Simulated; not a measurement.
# Mn2As4Ba2, LDA: a self-consistent calculation at fixed positions

Program: an electronic-structure code (development build), plane waves with its own PAW datasets. The cell is a known structure type with other elements put in, then strained and with its atoms displaced. It was generated, and needn't be a real material.

## Input

Lengths are in Å, energies in eV and positions fractional. Keys for the starting density, mixing and convergence are left out.

```yaml
crystal:
  lattice:
    - [-0.01453, 4.380852, -0.010139]
    - [4.415657, -0.01453, -0.01216]
    - [2.233231, 2.210399, -11.885492]
  atoms:
    - { symbol: Mn, position: [0.763092, 0.28905, 0.500687] }
    - { symbol: Mn, position: [0.236125, 0.694055, 0.522592] }
    - { symbol: As, position: [0.419532, 0.84583, 0.003288] }
    - { symbol: As, position: [0.06719, 0.535866, 0.983968] }
    - { symbol: As, position: [0.345348, 0.240289, 0.368285] }
    - { symbol: As, position: [0.566515, 0.67603, 0.643104] }
    - { symbol: Ba, position: [0.05067, 0.123832, 0.773624] }
    - { symbol: Ba, position: [0.907108, 0.930347, 0.185068] }
kpoints:
  mp_grid: { grid: [4, 4, 2], shift: [0.5, 0.5, 0.0] }
magnetization:
  spin_polarized: false
scf:
  occupations: { method: fermi_dirac }
  lower_state_search: "off"
hamiltonian:
  pseudopotentials: { kind: paw }
  xc: lda
basis:
  ecutwfc: 420
```

## Result

- Free energy: -38335.4550 eV per cell, -4791.9319 eV per atom (its zero depends on the PAW datasets)
- Energy extrapolated to zero smearing: -38335.2605 eV per cell
- Valence electrons: 110
- k-points at the start of the run: 16
- Spin: not polarised

Electrons near each atom are the smooth valence density's integral over a sphere (radii in Å: Mn 1.40, As 1.40, Ba 1.40). The spheres may overlap, only waves up to 11 Å⁻¹ are summed, and the values aren't ionic charges.

| Atom | Electrons |
|---|---|
| Mn 1 | 14.02 |
| Mn 2 | 14.25 |
| As 3 | 14.25 |
| As 4 | 14.25 |
| As 5 | 13.84 |
| As 6 | 14.10 |
| Ba 7 | 7.35 |
| Ba 8 | 7.38 |

Long-wave Fourier components of the smooth valence density, as its integral over the cell times exp(-iG·r), in electrons:

| h k l | d, Å | Re | Im |
|---|---|---|---|
| 0 0 1 | 11.874 | -13.9 | 4.63 |
| 0 0 2 | 5.937 | 37.0 | -4.63 |
| 0 1 1 | 4.346 | -5.17 | 7.56 |
| 0 1 0 | 4.337 | -7.86 | 9.59 |
| 1 0 1 | 4.312 | 7.95 | -7.46 |
| 1 0 0 | 4.304 | -5.42 | -14.7 |
| 0 0 3 | 3.958 | 12.9 | 2.80 |
| 0 1 2 | 3.865 | 10.4 | 14.0 |
| 0 1 -1 | 3.847 | 20.1 | 21.4 |
| 1 0 2 | 3.841 | 11.8 | -6.02 |
| 1 0 -1 | 3.825 | 16.4 | -4.89 |
| 0 1 3 | 3.243 | -23.8 | 3.19 |
| 1 0 3 | 3.228 | -23.4 | -13.6 |
| 0 1 -2 | 3.225 | -38.6 | 8.19 |

This state isn't known to be the ground state.
